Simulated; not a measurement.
# Ge2Mn6C2, PBE: a self-consistent calculation at fixed positions

Program: an electronic-structure code (development build), plane waves with its own PAW datasets. The cell matches entry 1534293 of the Crystallography Open Database, at 1.040 times its volume per atom.

## Input

Lengths are in Å, energies in eV and positions fractional. Keys for the starting density, mixing and convergence are left out.

```yaml
crystal:
  lattice:
    - [0.0, 5.451291, 0.0]
    - [5.451291, 0.0, 0.0]
    - [2.725646, 2.725646, -4.087455]
  atoms:
    - { symbol: Ge, position: [0.75, 0.25, 0.5] }
    - { symbol: Ge, position: [0.25, 0.75, 0.5] }
    - { symbol: Mn, position: [0.7, 0.2, 0.0] }
    - { symbol: Mn, position: [0.2, 0.3, 0.0] }
    - { symbol: Mn, position: [0.3, 0.8, 0.0] }
    - { symbol: Mn, position: [0.8, 0.7, 0.0] }
    - { symbol: C, position: [0.0, 0.0, 0.0] }
    - { symbol: C, position: [0.5, 0.5, 0.0] }
    - { symbol: Mn, position: [0.25, 0.25, 0.5] }
    - { symbol: Mn, position: [0.75, 0.75, 0.5] }
kpoints:
  mp_grid: { grid: [4, 4, 5], shift: [0.0, 0.0, 0.5] }
magnetization:
  spin_polarized: false
scf:
  occupations: { method: fermi_dirac }
  lower_state_search: "off"
hamiltonian:
  pseudopotentials: { kind: paw }
  xc: pbe
basis:
  ecutwfc: 420
```

## Result

- Free energy: -32484.2186 eV per cell, -3248.4219 eV per atom (its zero depends on the PAW datasets)
- Energy extrapolated to zero smearing: -32483.9159 eV per cell
- Valence electrons: 126
- k-points at the start of the run: 27
- Spin: not polarised

Electrons near each atom are the smooth valence density's integral over a sphere (radii in Å: Ge 1.40, Mn 1.40, C 1.06). The spheres may overlap, only waves up to 11 Å⁻¹ are summed, and the values aren't ionic charges.

| Atom | Electrons |
|---|---|
| Ge 1 | 13.05 |
| Ge 2 | 13.05 |
| Mn 3 | 15.00 |
| Mn 4 | 15.00 |
| Mn 5 | 15.00 |
| Mn 6 | 15.00 |
| C 7 | 4.13 |
| C 8 | 4.13 |
| Mn 9 | 14.75 |
| Mn 10 | 14.75 |

Long-wave Fourier components of the smooth valence density, as its integral over the cell times exp(-iG·r), in electrons:

| h k l | d, Å | Re | Im |
|---|---|---|---|
| 0 0 1 | 4.088 | 7.87 | 0.00 |
| 1 1 1 | 3.855 | 3.06 | 0.00 |
| 1 -1 0 | 3.855 | 3.06 | 0.00 |
| 1 1 0 | 2.804 | -0.86 | 0.00 |
| 1 -1 1 | 2.804 | -0.86 | 0.00 |
| 1 -1 -1 | 2.804 | -0.86 | 0.00 |
| 1 1 2 | 2.804 | -0.86 | 0.00 |
| 0 2 1 | 2.726 | 10.3 | 0.00 |
| 2 0 1 | 2.726 | 10.3 | 0.00 |
| 1 -2 -1 | 2.336 | -19.4 | 0.00 |
| 2 -1 1 | 2.336 | 19.4 | 0.00 |
| 1 2 1 | 2.336 | 19.4 | 0.00 |
| 1 -2 0 | 2.336 | -19.4 | 0.00 |
| 2 1 1 | 2.336 | -19.4 | 0.00 |

This state isn't known to be the ground state.
